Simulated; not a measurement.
# Sn4Nb10Si2, r2SCAN: a self-consistent calculation at fixed positions

Program: an electronic-structure code (development build), plane waves with its own PAW datasets. The cell is strained, with displaced atoms. It was generated, and needn't be a real material.

## Input

Lengths are in Å, energies in eV and positions fractional. Keys for the starting density, mixing and convergence are left out.

```yaml
crystal:
  lattice:
    - [0.108297, -0.048437, 5.135672]
    - [5.400553, -5.439201, 2.728612]
    - [5.228687, 5.375632, -2.506432]
  atoms:
    - { symbol: Sn, position: [0.649204, 0.511124, 0.838803] }
    - { symbol: Sn, position: [0.179368, 0.165152, 0.492456] }
    - { symbol: Sn, position: [0.319393, 0.503693, 0.165038] }
    - { symbol: Sn, position: [0.847684, 0.829113, 0.501017] }
    - { symbol: Nb, position: [0.219167, 0.842264, 0.283021] }
    - { symbol: Nb, position: [0.054552, 0.712964, 0.8507] }
    - { symbol: Nb, position: [0.783305, 0.134153, 0.739365] }
    - { symbol: Nb, position: [0.925355, 0.285733, 0.15364] }
    - { symbol: Nb, position: [0.291103, 0.268726, 0.849495] }
    - { symbol: Nb, position: [0.44361, 0.857052, 0.713341] }
    - { symbol: Nb, position: [0.714022, 0.718057, 0.163173] }
    - { symbol: Nb, position: [0.562764, 0.144353, 0.269667] }
    - { symbol: Nb, position: [0.761133, 0.496663, 0.495128] }
    - { symbol: Nb, position: [0.24045, 0.505762, 0.499256] }
    - { symbol: Si, position: [0.24159, 0.995672, 0.992566] }
    - { symbol: Si, position: [0.744088, 0.001508, 0.999528] }
kpoints:
  mp_grid: { grid: [4, 3, 3], shift: [0.5, 0.0, 0.0] }
magnetization:
  spin_polarized: false
scf:
  occupations: { method: cold, width: 0.1382 }
  lower_state_search: "off"
hamiltonian:
  pseudopotentials: { kind: paw }
  xc: r2scan
basis:
  ecutwfc: 500
```

## Result

- Free energy: -71073.9430 eV per cell, -4442.1214 eV per atom (its zero depends on the PAW datasets)
- Energy extrapolated to zero smearing: -71073.9384 eV per cell
- Valence electrons: 194
- k-points at the start of the run: 18
- Spin: not polarised

Electrons near each atom are the smooth valence density's integral over a sphere (radii in Å: Sn 1.40, Nb 1.40, Si 1.40). The spheres may overlap, only waves up to 11 Å⁻¹ are summed, and the values aren't ionic charges.

| Atom | Electrons |
|---|---|
| Sn 1 | 12.56 |
| Sn 2 | 12.63 |
| Sn 3 | 12.64 |
| Sn 4 | 12.68 |
| Nb 5 | 11.34 |
| Nb 6 | 11.32 |
| Nb 7 | 11.40 |
| Nb 8 | 11.31 |
| Nb 9 | 11.33 |
| Nb 10 | 11.32 |
| Nb 11 | 11.36 |
| Nb 12 | 11.32 |
| Nb 13 | 11.51 |
| Nb 14 | 11.57 |
| Si 15 | 3.78 |
| Si 16 | 3.88 |

Long-wave Fourier components of the smooth valence density, as its integral over the cell times exp(-iG·r), in electrons:

| h k l | d, Å | Re | Im |
|---|---|---|---|
| 0 1 0 | 7.604 | -9.91 | 2.45 |
| 0 0 1 | 7.518 | -9.75 | -1.61 |
| 0 1 -1 | 5.382 | -5.21 | -4.95 |
| 0 1 1 | 5.311 | -5.59 | 0.03 |
| 1 1 0 | 4.698 | -3.57 | 2.41 |
| 1 1 -1 | 4.665 | 4.43 | 1.67 |
| 1 0 0 | 4.600 | 0.17 | -0.48 |
| 1 0 -1 | 4.547 | -1.51 | 3.57 |
| 0 2 0 | 3.802 | -9.74 | -4.54 |
| 0 0 2 | 3.759 | -13.1 | 3.09 |
| 1 2 0 | 3.582 | -11.3 | 2.06 |
| 1 2 -1 | 3.578 | 10.6 | -0.93 |
| 1 1 1 | 3.534 | 10.5 | 0.46 |
| 1 0 1 | 3.502 | -12.2 | 0.66 |

This state isn't known to be the ground state.
